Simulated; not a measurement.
# As4Ti4, PBE: a self-consistent calculation at fixed positions

Program: an electronic-structure code (development build), plane waves with its own PAW datasets. The cell is a crystal's, with a point defect. It was generated, and needn't be a real material.

## Input

Lengths are in Å, energies in eV and positions fractional. Keys for the starting density, mixing and convergence are left out.

```yaml
crystal:
  lattice:
    - [1.810352, 3.251797, -0.084515]
    - [-1.783789, 3.236461, -0.001028]
    - [-0.281339, -0.166432, 12.837731]
  atoms:
    - { symbol: As, position: [0.995101, 0.996074, 0.991348] }
    - { symbol: As, position: [0.984923, 0.060409, 0.485018] }
    - { symbol: As, position: [0.289983, 0.358543, 0.741939] }
    - { symbol: Ti, position: [0.662156, 0.643458, 0.25955] }
    - { symbol: Ti, position: [0.28102, 0.381747, 0.116614] }
    - { symbol: Ti, position: [0.658712, 0.668293, 0.629121] }
    - { symbol: Ti, position: [0.311643, 0.361004, 0.381612] }
    - { symbol: As, position: [0.64227, 0.647876, 0.866694] }
kpoints:
  mp_grid: { grid: [6, 6, 2], shift: [0.5, 0.5, 0.0] }
magnetization:
  spin_polarized: false
scf:
  occupations: { method: fermi_dirac }
  lower_state_search: "off"
hamiltonian:
  pseudopotentials: { kind: paw }
  xc: pbe
basis:
  ecutwfc: 420
```

## Result

- Free energy: -29423.5399 eV per cell, -3677.9425 eV per atom (its zero depends on the PAW datasets)
- Energy extrapolated to zero smearing: -29423.4107 eV per cell
- Valence electrons: 108
- k-points at the start of the run: 36
- Spin: not polarised

Electrons near each atom are the smooth valence density's integral over a sphere (radii in Å: As 1.40, Ti 1.40). The spheres may overlap, only waves up to 11 Å⁻¹ are summed, and the values aren't ionic charges.

| Atom | Electrons |
|---|---|
| As 1 | 14.21 |
| As 2 | 14.32 |
| As 3 | 14.31 |
| Ti 4 | 10.91 |
| Ti 5 | 10.83 |
| Ti 6 | 10.86 |
| Ti 7 | 11.15 |
| As 8 | 14.01 |

Long-wave Fourier components of the smooth valence density, as its integral over the cell times exp(-iG·r), in electrons:

| h k l | d, Å | Re | Im |
|---|---|---|---|
| 0 0 1 | 12.825 | 0.47 | 6.04 |
| 0 0 2 | 6.412 | 2.82 | 6.82 |
| 0 0 3 | 4.275 | 1.27 | -5.97 |
| 1 1 0 | 3.243 | -2.10 | -4.63 |
| 0 0 4 | 3.206 | 5.00 | 4.86 |
| 1 1 -1 | 3.164 | -4.19 | 4.65 |
| 1 0 0 | 3.152 | -0.62 | -2.45 |
| 0 1 0 | 3.132 | -11.5 | -1.83 |
| 1 1 1 | 3.125 | 6.63 | -2.16 |
| 1 0 -1 | 3.099 | 3.65 | 4.01 |
| 0 1 1 | 3.062 | -5.31 | 3.18 |
| 1 0 1 | 3.025 | -3.71 | -3.63 |
| 0 1 -1 | 3.024 | 3.76 | 8.02 |
| 1 1 -2 | 2.925 | 22.3 | -5.37 |

This state isn't known to be the ground state.
